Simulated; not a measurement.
# Mo2Co6, PBE: a self-consistent calculation at fixed positions

Program: an electronic-structure code (development build), plane waves with its own PAW datasets. The cell is strained, with displaced atoms. It was generated, and needn't be a real material.

## Input

Lengths are in Å, energies in eV and positions fractional. Keys for the starting density, mixing and convergence are left out.

```yaml
crystal:
  lattice:
    - [5.233073, -0.018639, -0.00266]
    - [-2.632678, 4.394846, -0.000894]
    - [-0.002134, -0.002061, 4.160941]
  atoms:
    - { symbol: Mo, position: [0.340568, 0.668535, 0.248693], spin: 2, spin_axis: [1.0, 0.0, 0.0] }
    - { symbol: Mo, position: [0.640507, 0.328674, 0.759892], spin: 2, spin_axis: [-0.5, 0.86602, 0.0] }
    - { symbol: Co, position: [0.831946, 0.674235, 0.251085], spin: 3, spin_axis: [-0.49999, -0.86603, 0.0] }
    - { symbol: Co, position: [0.16125, 0.83405, 0.739913], spin: 3, spin_axis: [1.0, 1.0e-05, 0.0] }
    - { symbol: Co, position: [0.336995, 0.168251, 0.269702], spin: 3, spin_axis: [-0.50002, 0.86602, 0.0] }
    - { symbol: Co, position: [0.158729, 0.329833, 0.756563], spin: 3, spin_axis: [-0.49998, -0.86604, 0.0] }
    - { symbol: Co, position: [0.830821, 0.1649, 0.252376], spin: 3, spin_axis: [1.0, 3.0e-05, 0.0] }
    - { symbol: Co, position: [0.647961, 0.815661, 0.769662], spin: 3, spin_axis: [-0.50003, 0.86601, 0.0] }
kpoints:
  mp_grid: { grid: [4, 4, 4], shift: [0.0, 0.0, 0.5] }
magnetization:
  noncollinear: true
  spin_orbit: false
scf:
  occupations: { method: fermi_dirac }
hamiltonian:
  pseudopotentials: { kind: paw }
  xc: pbe
basis:
  ecutwfc: 420
```

## Result

- Free energy: -40669.1342 eV per cell, -5083.6418 eV per atom (its zero depends on the PAW datasets)
- Energy extrapolated to zero smearing: -40669.0075 eV per cell
- Valence electrons: 130
- k-points at the start of the run: 32
- Spin: spinor wavefunctions
- Total spin moment of the cell: about (1.2, -1.8, 0.0) μB

Electrons near each atom are the smooth valence density's integral over a sphere (radii in Å: Mo 1.40, Co 1.39). The spheres may overlap, only waves up to 11 Å⁻¹ are summed, and the values aren't ionic charges. The spin moments are the program's own, under a smooth weight round each atom that overlaps its neighbours', so an atom can show some of a neighbour's spin and they needn't add up to the total.

| Atom | Electrons | Spin moment (x, y, z), μB |
|---|---|---|
| Mo 1 | 12.96 | -0.08, 0.12, 0.00 |
| Mo 2 | 12.95 | -0.08, 0.12, 0.00 |
| Co 3 | 17.10 | 0.24, -0.37, 0.00 |
| Co 4 | 17.11 | 0.22, -0.34, 0.00 |
| Co 5 | 17.19 | 0.19, -0.29, 0.00 |
| Co 6 | 17.10 | 0.26, -0.40, 0.00 |
| Co 7 | 17.08 | 0.28, -0.42, 0.00 |
| Co 8 | 17.19 | 0.19, -0.28, 0.00 |

Long-wave Fourier components of the smooth valence density, as its integral over the cell times exp(-iG·r), in electrons:

| h k l | d, Å | Re | Im |
|---|---|---|---|
| 1 -1 0 | 4.508 | 6.33 | -0.18 |
| 1 0 0 | 4.480 | 1.37 | -0.70 |
| 0 1 0 | 4.385 | 4.12 | 0.80 |
| 0 0 1 | 4.161 | 0.08 | -0.06 |
| 1 -1 -1 | 3.058 | 7.95 | 3.07 |
| 1 -1 1 | 3.057 | -7.00 | 3.82 |
| 1 0 -1 | 3.051 | -10.9 | 3.51 |
| 1 0 1 | 3.047 | 9.41 | 2.36 |
| 0 1 -1 | 3.020 | 7.26 | 2.75 |
| 0 1 1 | 3.017 | -9.50 | -0.01 |
| 2 -1 0 | 2.616 | -10.5 | 0.99 |
| 1 -2 0 | 2.560 | -10.3 | -2.39 |
| 1 1 0 | 2.545 | -10.1 | -1.10 |
| 2 -2 0 | 2.254 | -38.6 | -1.93 |

This state isn't known to be the ground state.
